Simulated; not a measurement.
# CeN, PBE +U with spin-orbit coupling: a self-consistent calculation at fixed positions

Program: an electronic-structure code (development build), plane waves with its own PAW datasets. The cell is a known structure type with other elements put in, at an estimated volume. It was generated, and needn't be a real material.

## Input

Lengths are in Å, energies in eV and positions fractional. Keys for the starting density, mixing and convergence are left out.

```yaml
crystal:
  lattice:
    - [0.0, 2.45718182, 2.45718182]
    - [2.45718182, 0.0, 2.45718182]
    - [2.45718182, 2.45718182, 0.0]
  atoms:
    - { symbol: Ce, position: [0.0, 0.0, 0.0] }
    - { symbol: "N", position: [0.5, 0.5, 0.5] }
kpoints:
  mp_grid: { grid: [6, 6, 6], shift: [0.0, 0.0, 0.0] }
magnetization:
  noncollinear: true
  spin_orbit: true
scf:
  occupations: { method: fermi_dirac }
hamiltonian:
  pseudopotentials: { kind: paw_fr }
  xc: pbe
  hubbard:
    projectors: all-electron-ortho-atomic
    sites: [{ species: Ce, l: f, u_eff: 6.73 }]
basis:
  ecutwfc: 420
```

## Result

- Free energy: -6965.8907 eV per cell, -3482.9454 eV per atom (its zero depends on the PAW datasets)
- Energy extrapolated to zero smearing: -6965.8758 eV per cell
- Valence electrons: 17
- k-points at the start of the run: 16
- Spin: spinor wavefunctions, with every site's spin moment under 0.01 μB

Electrons near each atom are the smooth valence density's integral over a sphere (radii in Å: Ce 1.40, N 1.02). The spheres may overlap, only waves up to 11 Å⁻¹ are summed, and the values aren't ionic charges.

| Atom | Electrons |
|---|---|
| Ce 1 | 9.46 |
| N 2 | 4.89 |

Eigenvalues of the Hubbard occupation matrices (spin and orbital together):

- Ce 1 4f: 0.02 0.02 0.02 0.02 0.02 0.02 0.05 0.05 0.05 0.05 0.07 0.07 0.07 0.07

Long-wave Fourier components of the smooth valence density, as its integral over the cell times exp(-iG·r), in electrons:

| h k l | d, Å | Re | Im |
|---|---|---|---|
| 0 0 1 | 2.837 | 0.69 | 0.00 |
| 0 1 0 | 2.837 | 0.69 | 0.00 |
| 1 0 0 | 2.837 | 0.69 | 0.00 |
| 1 1 1 | 2.837 | 0.69 | 0.00 |
| 0 1 1 | 2.457 | 5.71 | 0.00 |
| 1 0 1 | 2.457 | 5.71 | 0.00 |
| 1 1 0 | 2.457 | 5.71 | 0.00 |
| 0 1 -1 | 1.738 | 1.96 | 0.00 |
| 1 0 -1 | 1.738 | 1.96 | 0.00 |
| 1 1 2 | 1.738 | 1.96 | 0.00 |
| 1 2 1 | 1.738 | 1.96 | 0.00 |
| 1 -1 0 | 1.738 | 1.96 | 0.00 |
| 2 1 1 | 1.738 | 1.96 | 0.00 |
| 0 1 2 | 1.482 | -1.30 | 0.00 |

A later search on this cell and these settings reached a state 361 meV per atom lower, so the state above isn't the ground state. An open f shell has many self-consistent states, and a run often ends in a higher one.
